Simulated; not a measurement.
# Be2Re2, LDA: a self-consistent calculation at fixed positions

Program: an electronic-structure code (development build), plane waves with its own PAW datasets. The cell is a known structure type with other elements put in, at an estimated volume. It was generated, and needn't be a real material.

## Input

Lengths are in Å, energies in eV and positions fractional. Keys for the starting density, mixing and convergence are left out.

```yaml
crystal:
  lattice:
    - [1.49815863, 2.59488585, 0.0]
    - [-1.49815863, 2.59488585, 0.0]
    - [0.0, 0.0, 4.8659929]
  atoms:
    - { symbol: Be, position: [0.33333, 0.33334, 0.0] }
    - { symbol: Be, position: [0.66666, 0.66667, 0.5] }
    - { symbol: Re, position: [0.33333, 0.33334, 0.3773], spin: 2, spin_axis: [-0.38902, -0.15137, 0.90871] }
    - { symbol: Re, position: [0.66666, 0.66667, 0.8773], spin: 2, spin_axis: [0.46604, 0.47346, 0.74742] }
kpoints:
  mp_grid: { grid: [7, 7, 4], shift: [0.0, 0.0, 0.5] }
magnetization:
  noncollinear: true
  spin_orbit: false
scf:
  occupations: { method: fermi_dirac }
hamiltonian:
  pseudopotentials: { kind: paw }
  xc: lda
basis:
  ecutwfc: 420
```

## Result

- Free energy: -21378.3126 eV per cell, -5344.5782 eV per atom (its zero depends on the PAW datasets)
- Energy extrapolated to zero smearing: -21378.2725 eV per cell
- Valence electrons: 34
- k-points at the start of the run: 16
- Spin: spinor wavefunctions, with every site's spin moment under 0.01 μB

Electrons near each atom are the smooth valence density's integral over a sphere (radii in Å: Be 1.31, Re 1.40). The spheres may overlap, only waves up to 11 Å⁻¹ are summed, and the values aren't ionic charges.

| Atom | Electrons |
|---|---|
| Be 1 | 6.45 |
| Be 2 | 6.45 |
| Re 3 | 14.71 |
| Re 4 | 14.71 |

Long-wave Fourier components of the smooth valence density, as its integral over the cell times exp(-iG·r), in electrons:

| h k l | d, Å | Re | Im |
|---|---|---|---|
| 0 1 0 | 2.595 | -7.55 | 0.00 |
| 1 0 0 | 2.595 | -7.55 | 0.00 |
| 1 1 0 | 2.595 | -7.55 | 0.00 |
| 0 0 2 | 2.433 | 1.34 | 12.7 |
| 0 1 1 | 2.290 | -7.02 | 6.57 |
| 0 1 -1 | 2.290 | 7.02 | 6.57 |
| 1 0 1 | 2.290 | -7.02 | 6.57 |
| 1 0 -1 | 2.290 | 7.02 | 6.57 |
| 1 1 1 | 2.290 | 7.02 | -6.57 |
| 1 1 -1 | 2.290 | -7.02 | -6.57 |
| 0 1 2 | 1.775 | -0.17 | -3.58 |
| 0 1 -2 | 1.775 | -0.17 | 3.58 |
| 1 0 2 | 1.775 | -0.17 | -3.58 |
| 1 0 -2 | 1.775 | -0.17 | 3.58 |

This state isn't known to be the ground state.
